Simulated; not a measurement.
# AuOCs3, PBE: a self-consistent calculation at fixed positions

Program: an electronic-structure code (development build), plane waves with its own PAW datasets. The cell is disordered. It was generated, and needn't be a real material.

## Input

Lengths are in Å, energies in eV and positions fractional. Keys for the starting density, mixing and convergence are left out.

```yaml
crystal:
  lattice:
    - [5.633179, 0.187225, -0.182323]
    - [0.313207, 5.11258, -0.165816]
    - [0.172595, -0.164944, 6.249099]
  atoms:
    - { symbol: Au, position: [0.412061, 0.768888, 0.220306] }
    - { symbol: O, position: [0.216305, 0.500239, 0.006373] }
    - { symbol: Cs, position: [0.920444, 0.645737, 0.441761] }
    - { symbol: Cs, position: [0.974362, 0.047144, 0.965156] }
    - { symbol: Cs, position: [0.458273, 0.207729, 0.596089] }
kpoints:
  mp_grid: { grid: [3, 4, 3], shift: [0.5, 0.0, 0.0] }
magnetization:
  spin_polarized: false
scf:
  occupations: { method: fermi_dirac }
  lower_state_search: "off"
hamiltonian:
  pseudopotentials: { kind: paw }
  xc: pbe
basis:
  ecutwfc: 420
```

## Result

- Free energy: -30727.6867 eV per cell, -6145.5373 eV per atom (its zero depends on the PAW datasets)
- Energy extrapolated to zero smearing: -30727.6477 eV per cell
- Valence electrons: 52
- k-points at the start of the run: 19
- Spin: not polarised

Electrons near each atom are the smooth valence density's integral over a sphere (radii in Å: Au 1.40, O 0.95, Cs 1.40). The spheres may overlap, only waves up to 11 Å⁻¹ are summed, and the values aren't ionic charges.

| Atom | Electrons |
|---|---|
| Au 1 | 17.85 |
| O 2 | 5.46 |
| Cs 3 | 6.72 |
| Cs 4 | 6.72 |
| Cs 5 | 6.72 |

Long-wave Fourier components of the smooth valence density, as the integral over the cell of the density times exp(-iG·r), in electrons:

| h k l | d, Å | Re | Im |
|---|---|---|---|
| 0 0 1 | 6.244 | 3.84 | -14.2 |
| 1 0 0 | 5.614 | -7.33 | -12.0 |
| 0 1 0 | 5.093 | -0.17 | 13.2 |
| 1 0 -1 | 4.175 | 9.94 | -16.3 |
| 1 0 1 | 4.174 | -2.80 | 2.23 |
| 0 1 -1 | 4.061 | -17.4 | 0.35 |
| 1 1 0 | 3.964 | 2.72 | -2.52 |
| 0 1 1 | 3.841 | 18.5 | 2.30 |
| 1 -1 0 | 3.605 | -6.54 | 9.28 |
| 1 1 -1 | 3.416 | 21.1 | 2.34 |
| 1 1 1 | 3.282 | -4.56 | -5.66 |
| 1 -1 1 | 3.178 | 11.1 | 22.0 |
| 0 0 2 | 3.122 | -0.20 | -4.04 |
| 1 -1 -1 | 3.070 | -8.82 | 4.77 |

This state isn't known to be the ground state.
